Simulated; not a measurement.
# GaP2O8Cs, r2SCAN: a self-consistent calculation at fixed positions

Program: an electronic-structure code (development build), plane waves with its own PAW datasets. The cell is a known structure type with other elements put in, at an estimated volume. It was generated, and needn't be a real material.

## Input

Lengths are in Å, energies in eV and positions fractional. Keys for the starting density, mixing and convergence are left out.

```yaml
crystal:
  lattice:
    - [4.713542, 0.0, 0.0]
    - [-2.356771, 4.082051, 0.0]
    - [0.0, 0.0, 9.013625]
  atoms:
    - { symbol: Ga, position: [0.0, 0.0, 0.5] }
    - { symbol: P, position: [0.33333, 0.66667, 0.6881] }
    - { symbol: P, position: [0.66667, 0.33333, 0.3119] }
    - { symbol: O, position: [0.33333, 0.66667, 0.848] }
    - { symbol: O, position: [0.66667, 0.33333, 0.152] }
    - { symbol: O, position: [0.351, 0.056, 0.3754] }
    - { symbol: O, position: [0.944, 0.295, 0.3754] }
    - { symbol: O, position: [0.705, 0.649, 0.3754] }
    - { symbol: O, position: [0.649, 0.944, 0.6246] }
    - { symbol: O, position: [0.056, 0.705, 0.6246] }
    - { symbol: O, position: [0.295, 0.351, 0.6246] }
    - { symbol: Cs, position: [0.0, 0.0, 0.0] }
kpoints:
  mp_grid: { grid: [5, 5, 2], shift: [0.0, 0.0, 0.5] }
magnetization:
  spin_polarized: false
scf:
  occupations: { method: fermi_dirac, width: 0.0437 }
  lower_state_search: "off"
hamiltonian:
  pseudopotentials: { kind: paw }
  xc: r2scan
basis:
  ecutwfc: 500
```

## Result

- Free energy: -15545.3644 eV per cell, -1295.4470 eV per atom (its zero depends on the PAW datasets)
- Energy extrapolated to zero smearing: -15545.3207 eV per cell
- Valence electrons: 80
- k-points at the start of the run: 9
- Spin: not polarised

Electrons near each atom are the smooth valence density's integral over a sphere (radii in Å: Ga 1.40, P 1.39, O 0.95, Cs 1.40). The spheres may overlap, only waves up to 11 Å⁻¹ are summed, and the values aren't ionic charges.

| Atom | Electrons |
|---|---|
| Ga 1 | 13.39 |
| P 2 | 10.63 |
| P 3 | 10.63 |
| O 4 | 5.94 |
| O 5 | 5.94 |
| O 6 | 5.92 |
| O 7 | 5.92 |
| O 8 | 5.92 |
| O 9 | 5.92 |
| O 10 | 5.92 |
| O 11 | 5.92 |
| Cs 12 | 6.69 |

Long-wave Fourier components of the smooth valence density, as its integral over the cell times exp(-iG·r), in electrons:

| h k l | d, Å | Re | Im |
|---|---|---|---|
| 0 0 1 | 9.014 | -25.8 | 0.00 |
| 0 0 2 | 4.507 | 8.42 | 0.00 |
| 0 1 0 | 4.082 | 7.92 | 0.00 |
| 1 0 0 | 4.082 | 7.92 | 0.00 |
| 1 -1 0 | 4.082 | 7.92 | 0.00 |
| 0 1 1 | 3.719 | -22.3 | 0.00 |
| 0 1 -1 | 3.719 | 6.11 | 0.00 |
| 1 0 1 | 3.719 | 6.11 | 0.00 |
| 1 0 -1 | 3.719 | -22.3 | 0.00 |
| 1 -1 1 | 3.719 | -22.3 | 0.00 |
| 1 -1 -1 | 3.719 | 6.11 | 0.00 |
| 0 1 2 | 3.026 | 13.5 | 0.00 |
| 0 1 -2 | 3.026 | 15.8 | 0.00 |
| 1 0 2 | 3.026 | 15.8 | 0.00 |

This state isn't known to be the ground state.
